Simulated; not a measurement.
# Sb2Au2Ba2, r2SCAN: a self-consistent calculation at fixed positions

Program: an electronic-structure code (development build), plane waves with its own PAW datasets. The cell is a known structure type with other elements put in, then strained and with its atoms displaced. It was generated, and needn't be a real material.

## Input

Lengths are in Å, energies in eV and positions fractional. Keys for the starting density, mixing and convergence are left out.

```yaml
crystal:
  lattice:
    - [2.257165, 4.144828, 0.152228]
    - [-2.324654, 4.183793, 0.14251]
    - [0.017662, 0.309282, 8.833135]
  atoms:
    - { symbol: Sb, position: [0.408631, 0.297773, 0.246763] }
    - { symbol: Sb, position: [0.593271, 0.701014, 0.726571] }
    - { symbol: Au, position: [0.301829, 0.30173, 0.752241] }
    - { symbol: Au, position: [0.73121, 0.566639, 0.256225] }
    - { symbol: Ba, position: [0.027784, 0.985928, 0.001357] }
    - { symbol: Ba, position: [0.05136, 0.945682, 0.528831] }
kpoints:
  mp_grid: { grid: [5, 5, 2], shift: [0.0, 0.0, 0.5] }
magnetization:
  spin_polarized: false
scf:
  occupations: { method: fermi_dirac }
  lower_state_search: "off"
hamiltonian:
  pseudopotentials: { kind: paw }
  xc: r2scan
basis:
  ecutwfc: 500
```

## Result

- Free energy: -51258.3860 eV per cell, -8543.0643 eV per atom (its zero depends on the PAW datasets)
- Energy extrapolated to zero smearing: -51258.3773 eV per cell
- Valence electrons: 88
- k-points at the start of the run: 25
- Spin: not polarised

Electrons near each atom are the smooth valence density's integral over a sphere (radii in Å: Sb 1.40, Au 1.40, Ba 1.40). The spheres may overlap, only waves up to 11 Å⁻¹ are summed, and the values aren't ionic charges.

| Atom | Electrons |
|---|---|
| Sb 1 | 13.34 |
| Sb 2 | 13.46 |
| Au 3 | 18.05 |
| Au 4 | 18.00 |
| Ba 5 | 7.41 |
| Ba 6 | 7.47 |

Long-wave Fourier components of the smooth valence density, as the integral over the cell of the density times exp(-iG·r), in electrons:

| h k l | d, Å | Re | Im |
|---|---|---|---|
| 0 0 1 | 8.817 | -2.10 | 1.30 |
| 0 0 2 | 4.408 | -41.3 | -4.38 |
| 1 1 0 | 4.156 | -11.3 | -5.49 |
| 0 1 0 | 4.041 | -14.2 | -5.61 |
| 1 0 0 | 3.984 | -14.6 | -1.77 |
| 1 1 1 | 3.866 | -0.98 | -4.32 |
| 0 1 1 | 3.716 | -0.43 | 5.63 |
| 1 0 1 | 3.684 | 16.8 | -2.89 |
| 1 1 -1 | 3.661 | 1.88 | 7.87 |
| 0 1 -1 | 3.633 | 2.62 | -11.9 |
| 1 0 -1 | 3.580 | -13.9 | 0.79 |
| 1 1 2 | 3.136 | 23.8 | 2.55 |
| 0 1 2 | 3.024 | 28.7 | 6.92 |
| 1 0 2 | 3.013 | 26.4 | -0.88 |

This state isn't known to be the ground state.
